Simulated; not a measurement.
# Ni4As4S4, r2SCAN: a self-consistent calculation at fixed positions

Program: an electronic-structure code (development build), plane waves with its own PAW datasets. The cell is a known structure type with other elements put in, at an estimated volume. It was generated, and needn't be a real material.

## Input

Lengths are in Å, energies in eV and positions fractional. Keys for the starting density, mixing and convergence are left out.

```yaml
crystal:
  lattice:
    - [5.709815, 0.0, 0.0]
    - [0.0, 5.709815, 0.0]
    - [0.0, 0.0, 5.709815]
  atoms:
    - { symbol: Ni, position: [0.0001, 0.0001, 0.0001] }
    - { symbol: Ni, position: [0.4999, 0.9999, 0.5001] }
    - { symbol: Ni, position: [0.5001, 0.4999, 0.9999] }
    - { symbol: Ni, position: [0.9999, 0.5001, 0.4999] }
    - { symbol: As, position: [0.6208, 0.6208, 0.6208] }
    - { symbol: As, position: [0.8792, 0.3792, 0.1208] }
    - { symbol: As, position: [0.1208, 0.8792, 0.3792] }
    - { symbol: As, position: [0.3792, 0.1208, 0.8792] }
    - { symbol: S, position: [0.3789, 0.3789, 0.3789] }
    - { symbol: S, position: [0.1211, 0.6211, 0.8789] }
    - { symbol: S, position: [0.8789, 0.1211, 0.6211] }
    - { symbol: S, position: [0.6211, 0.8789, 0.1211] }
kpoints:
  mp_grid: { grid: [3, 3, 3], shift: [0.0, 0.0, 0.0] }
magnetization:
  spin_polarized: false
scf:
  occupations: { method: methfessel_paxton, width: 0.0188 }
  lower_state_search: "off"
hamiltonian:
  pseudopotentials: { kind: paw }
  xc: r2scan
basis:
  ecutwfc: 500
```

## Result

- Free energy: -46467.0228 eV per cell, -3872.2519 eV per atom (its zero depends on the PAW datasets)
- Energy extrapolated to zero smearing: -46467.0228 eV per cell
- Valence electrons: 156
- k-points at the start of the run: 4
- Spin: not polarised

Electrons near each atom are the smooth valence density's integral over a sphere (radii in Å: Ni 1.38, As 1.40, S 1.32). The spheres may overlap, only waves up to 11 Å⁻¹ are summed, and the values aren't ionic charges.

| Atom | Electrons |
|---|---|
| Ni 1 | 17.95 |
| Ni 2 | 17.95 |
| Ni 3 | 17.95 |
| Ni 4 | 17.95 |
| As 5 | 14.09 |
| As 6 | 14.09 |
| As 7 | 14.09 |
| As 8 | 14.09 |
| S 9 | 5.40 |
| S 10 | 5.40 |
| S 11 | 5.40 |
| S 12 | 5.40 |

Long-wave Fourier components of the smooth valence density, as its integral over the cell times exp(-iG·r), in electrons:

| h k l | d, Å | Re | Im |
|---|---|---|---|
| 0 1 1 | 4.037 | 0.00 | -16.0 |
| 0 1 -1 | 4.037 | 0.00 | -16.0 |
| 1 0 1 | 4.037 | 0.00 | -16.0 |
| 1 0 -1 | 4.037 | 0.00 | 16.0 |
| 1 1 0 | 4.037 | 0.00 | -16.0 |
| 1 -1 0 | 4.037 | 0.00 | -16.0 |
| 1 1 1 | 3.297 | 36.2 | -9.87 |
| 1 1 -1 | 3.297 | 36.2 | 9.87 |
| 1 -1 1 | 3.297 | 36.2 | 9.87 |
| 1 -1 -1 | 3.297 | 36.2 | -9.87 |
| 0 0 2 | 2.855 | 55.7 | 0.00 |
| 0 2 0 | 2.855 | 55.7 | 0.00 |
| 2 0 0 | 2.855 | 55.7 | 0.00 |
| 0 1 2 | 2.554 | 0.00 | 20.2 |

This state isn't known to be the ground state.
